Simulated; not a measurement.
# Al4O8Br4, LDA: a self-consistent calculation at fixed positions

Program: an electronic-structure code (development build), plane waves with its own PAW datasets. The cell is disordered. It was generated, and needn't be a real material.

## Input

Lengths are in Å, energies in eV and positions fractional. Keys for the starting density, mixing and convergence are left out.

```yaml
crystal:
  lattice:
    - [5.971642, 1.140771, -0.833391]
    - [-0.626482, 6.312252, 0.332916]
    - [-0.195621, 0.473895, 6.422313]
  atoms:
    - { symbol: Al, position: [0.708837, 0.61919, 0.985932] }
    - { symbol: Al, position: [0.604026, 0.710389, 0.358176] }
    - { symbol: Al, position: [0.117771, 0.213089, 0.510348] }
    - { symbol: Al, position: [0.906333, 0.217271, 0.099702] }
    - { symbol: O, position: [0.460871, 0.354826, 0.395135] }
    - { symbol: O, position: [0.642482, 0.280243, 0.692252] }
    - { symbol: O, position: [0.100116, 0.844671, 0.477986] }
    - { symbol: O, position: [0.783242, 0.026147, 0.403074] }
    - { symbol: O, position: [0.137273, 0.568835, 0.329698] }
    - { symbol: O, position: [0.61845, 0.980744, 0.037383] }
    - { symbol: O, position: [0.384586, 0.162224, 0.826216] }
    - { symbol: O, position: [0.954114, 0.835166, 0.176205] }
    - { symbol: Br, position: [0.280472, 0.795984, 0.003396] }
    - { symbol: Br, position: [0.94323, 0.552485, 0.676851] }
    - { symbol: Br, position: [0.374477, 0.569169, 0.669982] }
    - { symbol: Br, position: [0.879021, 0.965186, 0.778404] }
kpoints:
  mp_grid: { grid: [3, 3, 3], shift: [0.5, 0.0, 0.0] }
magnetization:
  spin_polarized: false
scf:
  occupations: { method: fermi_dirac, width: 0.0584 }
  lower_state_search: "off"
hamiltonian:
  pseudopotentials: { kind: paw }
  xc: lda
basis:
  ecutwfc: 420
```

## Result

- Free energy: -17238.3963 eV per cell, -1077.3998 eV per atom (its zero depends on the PAW datasets)
- Energy extrapolated to zero smearing: -17238.3192 eV per cell
- Valence electrons: 88
- k-points at the start of the run: 14
- Spin: not polarised

Electrons near each atom are the smooth valence density's integral over a sphere (radii in Å: Al 1.40, O 0.95, Br 1.40). The spheres may overlap, only waves up to 11 Å⁻¹ are summed, and the values aren't ionic charges.

| Atom | Electrons |
|---|---|
| Al 1 | 1.86 |
| Al 2 | 1.63 |
| Al 3 | 1.63 |
| Al 4 | 1.69 |
| O 5 | 5.25 |
| O 6 | 5.27 |
| O 7 | 5.31 |
| O 8 | 5.34 |
| O 9 | 5.30 |
| O 10 | 5.34 |
| O 11 | 5.26 |
| O 12 | 5.32 |
| Br 13 | 6.00 |
| Br 14 | 6.14 |
| Br 15 | 6.04 |
| Br 16 | 6.03 |

Long-wave Fourier components of the smooth valence density, as its integral over the cell times exp(-iG·r), in electrons:

| h k l | d, Å | Re | Im |
|---|---|---|---|
| 0 0 1 | 6.303 | -6.84 | 4.50 |
| 0 1 0 | 6.266 | 6.04 | 6.97 |
| 1 0 0 | 6.034 | 2.55 | 1.68 |
| 0 1 1 | 4.800 | 19.6 | 2.01 |
| 1 0 -1 | 4.766 | -4.27 | 8.54 |
| 1 1 0 | 4.589 | 9.76 | 27.5 |
| 0 1 -1 | 4.157 | 1.72 | 6.29 |
| 1 -1 0 | 4.138 | -2.91 | -4.84 |
| 1 0 1 | 4.041 | -6.29 | -5.00 |
| 1 -1 -1 | 3.843 | -10.0 | 3.79 |
| 1 1 -1 | 3.745 | -15.8 | -7.94 |
| 1 1 1 | 3.675 | -3.16 | -8.67 |
| 1 -1 1 | 3.172 | 2.18 | 0.65 |
| 0 0 2 | 3.152 | -2.36 | 4.55 |

This state isn't known to be the ground state.
